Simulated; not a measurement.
# Pb4O4H2Br2, PBE: a self-consistent calculation at fixed positions

Program: an electronic-structure code (development build), plane waves with its own PAW datasets. The cell is a known structure type with other elements put in, then strained and with its atoms displaced. It was generated, and needn't be a real material.

## Input

Lengths are in Å, energies in eV and positions fractional. Keys for the starting density, mixing and convergence are left out.

```yaml
crystal:
  lattice:
    - [0.012679, 3.746815, -0.064245]
    - [6.55933, -1.852195, 0.149384]
    - [3.082075, 0.151075, -8.690951]
  atoms:
    - { symbol: Pb, position: [0.621399, 0.294182, 0.454716] }
    - { symbol: Pb, position: [0.363723, 0.705692, 0.52671] }
    - { symbol: Pb, position: [0.674635, 0.309085, 0.865401] }
    - { symbol: Pb, position: [0.340984, 0.67049, 0.152544] }
    - { symbol: O, position: [0.758576, 0.500701, 0.622043] }
    - { symbol: O, position: [0.244954, 0.514621, 0.386054] }
    - { symbol: O, position: [0.713426, 0.479145, 0.168259] }
    - { symbol: O, position: [0.255579, 0.512681, 0.840607] }
    - { symbol: H, position: [0.70897, 0.381292, 0.107524] }
    - { symbol: H, position: [0.279527, 0.624439, 0.881111] }
    - { symbol: Br, position: [0.517556, 0.993906, 0.766716] }
    - { symbol: Br, position: [0.465607, 0.028135, 0.221813] }
kpoints:
  mp_grid: { grid: [5, 3, 2], shift: [0.5, 0.5, 0.5] }
magnetization:
  spin_polarized: false
scf:
  occupations: { method: fermi_dirac }
  lower_state_search: "off"
hamiltonian:
  pseudopotentials: { kind: paw }
  xc: pbe
basis:
  ecutwfc: 420
```

## Result

- Free energy: -55491.6209 eV per cell, -4624.3017 eV per atom (its zero depends on the PAW datasets)
- Energy extrapolated to zero smearing: -55491.6207 eV per cell
- Valence electrons: 96
- k-points at the start of the run: 15
- Spin: not polarised

Electrons near each atom are the smooth valence density's integral over a sphere (radii in Å: Pb 1.40, O 0.95, H 0.66, Br 1.40). The spheres may overlap, only waves up to 11 Å⁻¹ are summed, and the values aren't ionic charges.

| Atom | Electrons |
|---|---|
| Pb 1 | 11.99 |
| Pb 2 | 12.12 |
| Pb 3 | 12.18 |
| Pb 4 | 12.26 |
| O 5 | 5.67 |
| O 6 | 5.79 |
| O 7 | 5.88 |
| O 8 | 5.90 |
| H 9 | 1.01 |
| H 10 | 1.17 |
| Br 11 | 6.24 |
| Br 12 | 6.23 |

Long-wave Fourier components of the smooth valence density, as its integral over the cell times exp(-iG·r), in electrons:

| h k l | d, Å | Re | Im |
|---|---|---|---|
| 0 0 1 | 8.741 | -8.41 | -2.10 |
| 0 1 0 | 6.227 | -28.6 | -1.10 |
| 0 1 1 | 6.062 | 12.1 | -0.62 |
| 0 1 -1 | 4.448 | -4.54 | -3.53 |
| 0 0 2 | 4.370 | 0.64 | 2.15 |
| 0 1 2 | 4.271 | 15.3 | -0.56 |
| 1 -1 0 | 3.591 | -27.7 | -0.23 |
| 1 0 0 | 3.582 | -29.7 | -0.69 |
| 1 0 1 | 3.468 | -3.59 | 3.82 |
| 1 -1 -1 | 3.393 | -1.57 | 1.32 |
| 0 2 1 | 3.281 | -1.50 | 0.83 |
| 1 -1 1 | 3.254 | 4.74 | -0.99 |
| 1 0 -1 | 3.180 | 10.8 | -1.09 |
| 0 1 -2 | 3.139 | -23.0 | 0.25 |

This state isn't known to be the ground state.
